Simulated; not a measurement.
# K6Sn2, PBE: a self-consistent calculation at fixed positions

Program: an electronic-structure code (development build), plane waves with its own PAW datasets. The cell is a known structure type with other elements put in, then strained and with its atoms displaced. It was generated, and needn't be a real material.

## Input

Lengths are in Å, energies in eV and positions fractional. Keys for the starting density, mixing and convergence are left out.

```yaml
crystal:
  lattice:
    - [3.597202, 6.211192, 0.00799]
    - [-3.589723, 6.206874, 0.013547]
    - [-0.00444, 0.009935, 5.743497]
  atoms:
    - { symbol: K, position: [0.841289, 0.847245, 0.240903] }
    - { symbol: K, position: [0.142102, 0.704127, 0.760275] }
    - { symbol: K, position: [0.29766, 0.838708, 0.25612] }
    - { symbol: K, position: [0.148434, 0.155458, 0.746788] }
    - { symbol: K, position: [0.859168, 0.296469, 0.242952] }
    - { symbol: K, position: [0.698172, 0.145001, 0.741892] }
    - { symbol: Sn, position: [0.340136, 0.32396, 0.259856] }
    - { symbol: Sn, position: [0.675227, 0.657443, 0.751007] }
kpoints:
  mp_grid: { grid: [3, 3, 3], shift: [0.5, 0.5, 0.0] }
magnetization:
  spin_polarized: false
scf:
  occupations: { method: fermi_dirac }
  lower_state_search: "off"
hamiltonian:
  pseudopotentials: { kind: paw }
  xc: pbe
basis:
  ecutwfc: 420
```

## Result

- Free energy: -21272.2220 eV per cell, -2659.0278 eV per atom (its zero depends on the PAW datasets)
- Energy extrapolated to zero smearing: -21272.0849 eV per cell
- Valence electrons: 82
- k-points at the start of the run: 14
- Spin: not polarised

Electrons near each atom are the smooth valence density's integral over a sphere (radii in Å: K 1.40, Sn 1.40). The spheres may overlap, only waves up to 11 Å⁻¹ are summed, and the values aren't ionic charges.

| Atom | Electrons |
|---|---|
| K 1 | 7.91 |
| K 2 | 7.90 |
| K 3 | 7.90 |
| K 4 | 7.91 |
| K 5 | 7.91 |
| K 6 | 7.91 |
| Sn 7 | 12.21 |
| Sn 8 | 12.21 |

Long-wave Fourier components of the smooth valence density, as its integral over the cell times exp(-iG·r), in electrons:

| h k l | d, Å | Re | Im |
|---|---|---|---|
| 1 0 0 | 6.223 | 1.10 | 0.78 |
| 0 1 0 | 6.217 | 0.39 | -0.35 |
| 1 1 0 | 6.209 | -0.35 | 0.28 |
| 0 0 1 | 5.744 | -0.25 | 0.02 |
| 0 1 1 | 4.225 | -9.50 | 0.62 |
| 1 1 1 | 4.223 | 9.59 | -0.28 |
| 1 0 1 | 4.222 | -8.88 | 1.84 |
| 1 0 -1 | 4.220 | 11.0 | -0.16 |
| 0 1 -1 | 4.212 | 9.22 | 1.80 |
| 1 1 -1 | 4.209 | -9.06 | 0.00 |
| 1 -1 0 | 3.594 | 8.31 | -1.09 |
| 2 1 0 | 3.589 | 7.99 | -2.28 |
| 1 2 0 | 3.585 | 7.75 | 2.49 |
| 2 0 0 | 3.112 | -22.6 | 0.39 |

This state isn't known to be the ground state.
